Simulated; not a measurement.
# Sr4Si4N8, PBE: a self-consistent calculation at fixed positions

Program: an electronic-structure code (development build), plane waves with its own PAW datasets. The cell is a slab in vacuum. It was generated, and needn't be a real material.

## Input

Lengths are in Å, energies in eV and positions fractional. Keys for the starting density, mixing and convergence are left out.

```yaml
crystal:
  lattice:
    - [5.586954, 0.0, 0.0]
    - [-2.365309, 5.718662, 0.0]
    - [0.0, 0.0, 23.46832871]
  atoms:
    - { symbol: Sr, position: [0.174258, 0.351093, 0.36219026] }
    - { symbol: Sr, position: [0.331935, 0.669065, 0.52394953] }
    - { symbol: Sr, position: [0.833964, 0.670119, 0.63780974] }
    - { symbol: Sr, position: [0.689299, 0.346812, 0.4767857] }
    - { symbol: Si, position: [0.068598, 0.104955, 0.54599167] }
    - { symbol: Si, position: [0.431066, 0.888821, 0.38195982] }
    - { symbol: Si, position: [0.930064, 0.905678, 0.45412764] }
    - { symbol: Si, position: [0.575332, 0.118204, 0.61617552] }
    - { symbol: "N", position: [0.586404, 0.205295, 0.3686952] }
    - { symbol: "N", position: [0.923976, 0.804811, 0.53044882] }
    - { symbol: "N", position: [0.420542, 0.799101, 0.63365477] }
    - { symbol: "N", position: [0.097102, 0.212935, 0.47203658] }
    - { symbol: "N", position: [0.394469, 0.226979, 0.57440896] }
    - { symbol: "N", position: [0.112796, 0.786052, 0.41174598] }
    - { symbol: "N", position: [0.623565, 0.781562, 0.42770077] }
    - { symbol: "N", position: [0.898792, 0.236103, 0.59072572] }
kpoints:
  mp_grid: { grid: [4, 3, 1], shift: [0.5, 0.5, 0.0] }
magnetization:
  spin_polarized: false
scf:
  occupations: { method: fermi_dirac, width: 0.011 }
  lower_state_search: "off"
hamiltonian:
  pseudopotentials: { kind: paw }
  xc: pbe
efield:
  axis: 3
  dipole_correction: true
basis:
  ecutwfc: 420
```

## Result

- Free energy: -19801.7234 eV per cell, -1237.6077 eV per atom (its zero depends on the PAW datasets)
- Energy extrapolated to zero smearing: -19801.7234 eV per cell
- Valence electrons: 96
- k-points at the start of the run: 6
- Spin: not polarised

Electrons near each atom are the smooth valence density's integral over a sphere (radii in Å: Sr 1.40, Si 1.40, N 1.02). The spheres may overlap, only waves up to 11 Å⁻¹ are summed, and the values aren't ionic charges.

| Atom | Electrons |
|---|---|
| Sr 1 | 7.95 |
| Sr 2 | 8.03 |
| Sr 3 | 7.96 |
| Sr 4 | 8.03 |
| Si 5 | 5.13 |
| Si 6 | 4.37 |
| Si 7 | 5.23 |
| Si 8 | 4.58 |
| N 9 | 4.66 |
| N 10 | 5.01 |
| N 11 | 4.65 |
| N 12 | 4.99 |
| N 13 | 5.01 |
| N 14 | 4.96 |
| N 15 | 5.02 |
| N 16 | 4.95 |

Long-wave Fourier components of the smooth valence density, as its integral over the cell times exp(-iG·r), in electrons:

| h k l | d, Å | Re | Im |
|---|---|---|---|
| 0 0 1 | 23.468 | -79.4 | 0.28 |
| 0 0 2 | 11.734 | 40.3 | -0.37 |
| 0 0 3 | 7.823 | -2.23 | 0.22 |
| 0 0 4 | 5.867 | -16.0 | 0.05 |
| 0 1 0 | 5.719 | 0.64 | 0.41 |
| 0 1 1 | 5.556 | -8.52 | 0.15 |
| 0 1 -1 | 5.556 | 6.75 | -0.65 |
| 1 0 0 | 5.163 | 0.57 | 0.12 |
| 0 1 2 | 5.141 | 8.54 | -0.46 |
| 0 1 -2 | 5.141 | -6.40 | 0.36 |
| 1 0 1 | 5.042 | -7.29 | -0.03 |
| 1 0 -1 | 5.042 | 4.44 | -0.24 |
| 1 -1 0 | 4.868 | -0.69 | 0.26 |
| 1 -1 1 | 4.766 | 2.88 | 0.07 |

This state isn't known to be the ground state.
